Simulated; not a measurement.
# La6Au2, PBE: a self-consistent calculation at fixed positions

Program: an electronic-structure code (development build), plane waves with its own PAW datasets. The cell is a known structure type with other elements put in, at an estimated volume. It was generated, and needn't be a real material.

## Input

Lengths are in Å, energies in eV and positions fractional. Keys for the starting density, mixing and convergence are left out.

```yaml
crystal:
  lattice:
    - [6.296224, 0.0, 0.0]
    - [0.0, 6.296224, 0.0]
    - [0.0, 0.0, 6.296224]
  atoms:
    - { symbol: La, position: [0.25, 0.0, 0.5] }
    - { symbol: La, position: [0.5, 0.75, 0.0] }
    - { symbol: La, position: [0.75, 0.0, 0.5] }
    - { symbol: La, position: [0.5, 0.25, 0.0] }
    - { symbol: La, position: [0.0, 0.5, 0.75] }
    - { symbol: La, position: [0.0, 0.5, 0.25] }
    - { symbol: Au, position: [0.0, 0.0, 0.0] }
    - { symbol: Au, position: [0.5, 0.5, 0.5] }
kpoints:
  mp_grid: { grid: [3, 3, 3], shift: [0.0, 0.0, 0.0] }
magnetization:
  spin_polarized: false
scf:
  occupations: { method: cold, width: 0.1109 }
  lower_state_search: "off"
hamiltonian:
  pseudopotentials: { kind: paw }
  xc: pbe
basis:
  ecutwfc: 420
```

## Result

- Free energy: -63801.1131 eV per cell, -7975.1391 eV per atom (its zero depends on the PAW datasets)
- Energy extrapolated to zero smearing: -63801.1042 eV per cell
- Valence electrons: 104
- k-points at the start of the run: 4
- Spin: not polarised

Electrons near each atom are the smooth valence density's integral over a sphere (radii in Å: La 1.40, Au 1.40). The spheres may overlap, only waves up to 11 Å⁻¹ are summed, and the values aren't ionic charges.

| Atom | Electrons |
|---|---|
| La 1 | 8.31 |
| La 2 | 8.31 |
| La 3 | 8.31 |
| La 4 | 8.31 |
| La 5 | 8.31 |
| La 6 | 8.31 |
| Au 7 | 17.73 |
| Au 8 | 17.73 |

Long-wave Fourier components of the smooth valence density, as its integral over the cell times exp(-iG·r), in electrons:

| h k l | d, Å | Re | Im |
|---|---|---|---|
| 0 1 1 | 4.452 | 17.0 | 0.00 |
| 0 1 -1 | 4.452 | 17.0 | 0.00 |
| 1 0 1 | 4.452 | 17.0 | 0.00 |
| 1 0 -1 | 4.452 | 17.0 | 0.00 |
| 1 1 0 | 4.452 | 17.0 | 0.00 |
| 1 -1 0 | 4.452 | 17.0 | 0.00 |
| 0 0 2 | 3.148 | 33.6 | 0.00 |
| 0 2 0 | 3.148 | 33.6 | 0.00 |
| 2 0 0 | 3.148 | 33.6 | 0.00 |
| 0 1 2 | 2.816 | 14.0 | 0.00 |
| 0 1 -2 | 2.816 | 14.0 | 0.00 |
| 0 2 1 | 2.816 | -14.0 | 0.00 |
| 0 2 -1 | 2.816 | -14.0 | 0.00 |
| 1 0 2 | 2.816 | -14.0 | 0.00 |

This state isn't known to be the ground state.
